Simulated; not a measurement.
# Pd8As4, r2SCAN: a self-consistent calculation at fixed positions

Program: an electronic-structure code (development build), plane waves with its own PAW datasets. The cell matches entry 9012381 of the Crystallography Open Database, at 1.012 times its volume per atom.

## Input

Lengths are in Å, energies in eV and positions fractional. Keys for the starting density, mixing and convergence are left out.

```yaml
crystal:
  lattice:
    - [1.62887027, 8.45506653, 0.0]
    - [1.62887027, -8.45506653, 0.0]
    - [0.0, 0.0, -6.60181875]
  atoms:
    - { symbol: Pd, position: [0.9644, 0.0356, 0.0] }
    - { symbol: Pd, position: [0.0356, 0.9644, 0.5] }
    - { symbol: Pd, position: [0.173, 0.827, 0.893] }
    - { symbol: Pd, position: [0.827, 0.173, 0.393] }
    - { symbol: Pd, position: [0.3276, 0.6724, 0.042] }
    - { symbol: Pd, position: [0.6724, 0.3276, 0.542] }
    - { symbol: Pd, position: [0.5892, 0.4108, 0.1647] }
    - { symbol: Pd, position: [0.4108, 0.5892, 0.6647] }
    - { symbol: As, position: [0.5567, 0.4433, 0.8116] }
    - { symbol: As, position: [0.4433, 0.5567, 0.3116] }
    - { symbol: As, position: [0.2073, 0.7927, 0.2744] }
    - { symbol: As, position: [0.7927, 0.2073, 0.7744] }
kpoints:
  mp_grid: { grid: [6, 6, 3], shift: [0.0, 0.0, 0.5] }
magnetization:
  spin_polarized: false
scf:
  occupations: { method: fermi_dirac }
  lower_state_search: "off"
hamiltonian:
  pseudopotentials: { kind: paw }
  xc: r2scan
basis:
  ecutwfc: 500
```

## Result

- Free energy: -75348.6581 eV per cell, -6279.0548 eV per atom (its zero depends on the PAW datasets)
- Energy extrapolated to zero smearing: -75348.6079 eV per cell
- Valence electrons: 204
- k-points at the start of the run: 26
- Spin: not polarised

Electrons near each atom are the smooth valence density's integral over a sphere (radii in Å: Pd 1.40, As 1.40). The spheres may overlap, only waves up to 11 Å⁻¹ are summed, and the values aren't ionic charges.

| Atom | Electrons |
|---|---|
| Pd 1 | 17.42 |
| Pd 2 | 17.42 |
| Pd 3 | 17.45 |
| Pd 4 | 17.45 |
| Pd 5 | 17.53 |
| Pd 6 | 17.53 |
| Pd 7 | 17.48 |
| Pd 8 | 17.48 |
| As 9 | 14.37 |
| As 10 | 14.37 |
| As 11 | 14.27 |
| As 12 | 14.27 |

Long-wave Fourier components of the smooth valence density, as the integral over the cell of the density times exp(-iG·r), in electrons:

| h k l | d, Å | Re | Im |
|---|---|---|---|
| 1 -1 0 | 8.455 | 4.16 | 0.00 |
| 1 -1 1 | 5.204 | 1.14 | -0.42 |
| 1 -1 -1 | 5.204 | -1.14 | -0.42 |
| 2 -2 0 | 4.228 | -5.79 | 0.00 |
| 2 -2 1 | 3.560 | 0.15 | -5.62 |
| 2 -2 -1 | 3.560 | -0.15 | -5.62 |
| 0 0 2 | 3.301 | 4.94 | 11.0 |
| 0 1 0 | 3.199 | -10.9 | 0.00 |
| 1 0 0 | 3.199 | -10.9 | 0.00 |
| 1 -1 2 | 3.075 | 7.61 | -10.0 |
| 1 -1 -2 | 3.075 | 7.61 | 10.0 |
| 0 1 1 | 2.879 | 7.28 | 18.3 |
| 0 1 -1 | 2.879 | -7.28 | 18.3 |
| 1 0 1 | 2.879 | -7.28 | -18.3 |

This state isn't known to be the ground state.
